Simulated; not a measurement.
# TbO2, LDA +U with spin-orbit coupling: a self-consistent calculation at fixed positions

Program: an electronic-structure code (development build), plane waves with its own PAW datasets. The cell is a known structure type with other elements put in, at an estimated volume. It was generated, and needn't be a real material.

## Input

Lengths are in Å, energies in eV and positions fractional. Keys for the starting density, mixing and convergence are left out.

```yaml
crystal:
  lattice:
    - [0.0, 2.5979199, 2.5979199]
    - [2.5979199, 0.0, 2.5979199]
    - [2.5979199, 2.5979199, 0.0]
  atoms:
    - { symbol: Tb, position: [0.0, 0.0, 0.0] }
    - { symbol: O, position: [0.25, 0.25, 0.25] }
    - { symbol: O, position: [0.75, 0.75, 0.75] }
kpoints:
  mp_grid: { grid: [6, 6, 6], shift: [0.0, 0.0, 0.0] }
magnetization:
  noncollinear: true
  spin_orbit: true
scf:
  occupations: { method: fermi_dirac, width: 0.0299 }
hamiltonian:
  pseudopotentials: { kind: paw_fr }
  xc: lda
  hubbard:
    projectors: all-electron-ortho-atomic
    sites: [{ species: Tb, l: f, u_eff: 4.82 }]
basis:
  ecutwfc: 420
```

## Result

- Free energy: -10852.7618 eV per cell, -3617.5873 eV per atom (its zero depends on the PAW datasets)
- Energy extrapolated to zero smearing: -10852.7526 eV per cell
- Valence electrons: 31
- k-points at the start of the run: 112 (the crystal's symmetry wasn't imposed)
- Spin: spinor wavefunctions, with every site's spin moment under 0.01 μB

Electrons near each atom are the smooth valence density's integral over a sphere (radii in Å: Tb 1.40, O 0.95). The spheres may overlap, only waves up to 11 Å⁻¹ are summed, and the values aren't ionic charges.

| Atom | Electrons |
|---|---|
| Tb 1 | 17.14 |
| O 2 | 5.65 |
| O 3 | 5.65 |

Eigenvalues of the Hubbard occupation matrices (spin and orbital together):

- Tb 1 4f: 0.02 0.02 0.02 0.02 0.05 0.05 0.96 0.96 0.99 0.99 0.99 0.99 1.00 1.00

Long-wave Fourier components of the smooth valence density, as its integral over the cell times exp(-iG·r), in electrons:

| h k l | d, Å | Re | Im |
|---|---|---|---|
| 0 0 1 | 3.000 | 11.6 | 0.00 |
| 0 1 0 | 3.000 | 11.6 | 0.00 |
| 1 0 0 | 3.000 | 11.6 | 0.00 |
| 1 1 1 | 3.000 | 11.6 | 0.00 |
| 0 1 1 | 2.598 | 2.14 | 0.00 |
| 1 0 1 | 2.598 | 2.14 | 0.00 |
| 1 1 0 | 2.598 | 2.14 | 0.00 |
| 0 1 -1 | 1.837 | 12.0 | 0.00 |
| 1 0 -1 | 1.837 | 12.0 | 0.00 |
| 1 1 2 | 1.837 | 12.0 | 0.00 |
| 1 2 1 | 1.837 | 12.0 | 0.00 |
| 1 -1 0 | 1.837 | 12.0 | 0.00 |
| 2 1 1 | 1.837 | 12.0 | 0.00 |
| 0 1 2 | 1.567 | 5.01 | 0.00 |

A later search on this cell and these settings reached a lower state, so the state above isn't the ground state. An open f shell has many self-consistent states, and a run often ends in a higher one.
